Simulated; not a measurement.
# Ca2Mo2O8, r2SCAN: a self-consistent calculation at fixed positions

Program: an electronic-structure code (development build), plane waves with its own PAW datasets. The cell is strained, with displaced atoms. It was generated, and needn't be a real material.

## Input

Lengths are in Å, energies in eV and positions fractional. Keys for the starting density, mixing and convergence are left out.

```yaml
crystal:
  lattice:
    - [-2.38261345, 5.47838339, 2.69638437]
    - [2.32640374, -5.36449834, 2.47954503]
    - [2.56713368, 5.45076188, -2.45320319]
  atoms:
    - { symbol: Ca, position: [0.61060983, 0.25178865, 0.86549988] }
    - { symbol: Ca, position: [0.38640009, 0.74898094, 0.13705312] }
    - { symbol: Mo, position: [0.11788094, 0.2488991, 0.37268218] }
    - { symbol: Mo, position: [0.87756301, 0.7495381, 0.6277289] }
    - { symbol: O, position: [0.17583689, 0.11494825, 0.8682681] }
    - { symbol: O, position: [0.75341923, 0.38277997, 0.55824858] }
    - { symbol: O, position: [0.82501915, 0.88057662, 0.12897314] }
    - { symbol: O, position: [0.25181313, 0.61613176, 0.4396694] }
    - { symbol: O, position: [0.04064655, 0.32217463, 0.71644307] }
    - { symbol: O, position: [0.39415791, 0.18072719, 0.2219712] }
    - { symbol: O, position: [0.9534569, 0.67499732, 0.28370763] }
    - { symbol: O, position: [0.60514984, 0.8231548, 0.78348463] }
kpoints:
  mp_grid: { grid: [4, 5, 4], shift: [0.0, 0.0, 0.5] }
magnetization:
  spin_polarized: false
scf:
  occupations: { method: fermi_dirac }
  lower_state_search: "off"
hamiltonian:
  pseudopotentials: { kind: paw }
  xc: r2scan
basis:
  ecutwfc: 500
```

## Result

- Free energy: -18135.4846 eV per cell, -1511.2904 eV per atom (its zero depends on the PAW datasets)
- Energy extrapolated to zero smearing: -18135.4846 eV per cell
- Valence electrons: 96
- k-points at the start of the run: 40
- Spin: not polarised

Electrons near each atom are the smooth valence density's integral over a sphere (radii in Å: Ca 1.40, Mo 1.40, O 0.95). The spheres may overlap, only waves up to 11 Å⁻¹ are summed, and the values aren't ionic charges.

| Atom | Electrons |
|---|---|
| Ca 1 | 8.63 |
| Ca 2 | 8.61 |
| Mo 3 | 15.14 |
| Mo 4 | 15.04 |
| O 5 | 5.96 |
| O 6 | 6.09 |
| O 7 | 5.98 |
| O 8 | 6.11 |
| O 9 | 5.76 |
| O 10 | 5.76 |
| O 11 | 5.76 |
| O 12 | 5.76 |

Long-wave Fourier components of the smooth valence density, as its integral over the cell times exp(-iG·r), in electrons:

| h k l | d, Å | Re | Im |
|---|---|---|---|
| 1 -1 1 | 5.458 | 2.66 | -0.27 |
| 1 0 0 | 4.756 | 10.6 | 0.27 |
| 0 1 -1 | 4.596 | 10.5 | -0.01 |
| 0 0 1 | 4.523 | -7.20 | -0.09 |
| 1 -1 0 | 4.407 | 7.52 | 0.00 |
| 1 0 -1 | 3.566 | -0.42 | -0.05 |
| 0 1 0 | 3.542 | -0.20 | -0.02 |
| 1 0 1 | 3.050 | -27.5 | -0.01 |
| 2 -1 1 | 3.040 | -5.38 | -0.35 |
| 2 -1 0 | 2.992 | 27.3 | 0.23 |
| 0 1 -2 | 2.978 | -26.8 | -0.17 |
| 1 -1 2 | 2.970 | -7.83 | 0.10 |
| 1 -2 2 | 2.916 | -5.19 | 0.02 |
| 1 -2 1 | 2.899 | 26.5 | 0.18 |

This state isn't known to be the ground state.
